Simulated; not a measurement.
# Si2Re, r2SCAN: a self-consistent calculation at fixed positions

Program: an electronic-structure code (development build), plane waves with its own PAW datasets. The cell is strained, with displaced atoms. It was generated, and needn't be a real material.

## Input

Lengths are in Å, energies in eV and positions fractional. Keys for the starting density, mixing and convergence are left out.

```yaml
crystal:
  lattice:
    - [0.0016, 3.089989, 0.013209]
    - [3.075203, 0.001592, 0.029949]
    - [1.50165, 1.529664, -3.652354]
  atoms:
    - { symbol: Si, position: [0.273986, 0.361146, 0.315263] }
    - { symbol: Si, position: [0.637176, 0.599517, 0.699296] }
    - { symbol: Re, position: [0.961513, 0.953371, 0.020467] }
kpoints:
  mp_grid: { grid: [6, 6, 5], shift: [0.0, 0.5, 0.0] }
magnetization:
  spin_polarized: false
scf:
  occupations: { method: fermi_dirac }
  lower_state_search: "off"
hamiltonian:
  pseudopotentials: { kind: paw }
  xc: r2scan
basis:
  ecutwfc: 500
```

## Result

- Free energy: -12158.1657 eV per cell, -4052.7219 eV per atom (its zero depends on the PAW datasets)
- Energy extrapolated to zero smearing: -12158.1455 eV per cell
- Valence electrons: 23
- k-points at the start of the run: 90
- Spin: not polarised

Electrons near each atom are the smooth valence density's integral over a sphere (radii in Å: Si 1.40, Re 1.40). The spheres may overlap, only waves up to 11 Å⁻¹ are summed, and the values aren't ionic charges.

| Atom | Electrons |
|---|---|
| Si 1 | 4.56 |
| Si 2 | 4.43 |
| Re 3 | 14.54 |

Long-wave Fourier components of the smooth valence density, as the integral over the cell of the density times exp(-iG·r), in electrons:

| h k l | d, Å | Re | Im |
|---|---|---|---|
| 0 0 1 | 3.673 | 8.68 | -1.24 |
| 1 0 0 | 2.857 | 6.93 | 1.67 |
| 0 1 0 | 2.857 | 6.16 | 2.14 |
| 1 0 1 | 2.840 | 6.50 | 0.56 |
| 0 1 1 | 2.817 | 7.03 | 1.25 |
| 1 1 1 | 2.180 | 5.32 | 2.26 |
| 1 -1 0 | 2.179 | 5.68 | -0.22 |
| 0 1 -1 | 1.934 | 3.74 | 1.70 |
| 1 0 -1 | 1.927 | 3.78 | 1.47 |
| 1 0 2 | 1.911 | 3.93 | -0.08 |
| 0 1 2 | 1.897 | 3.88 | 0.14 |
| 1 1 0 | 1.892 | 3.51 | 2.08 |
| 1 -1 1 | 1.880 | 3.94 | -0.69 |
| 1 -1 -1 | 1.867 | 4.01 | 0.33 |

This state isn't known to be the ground state.
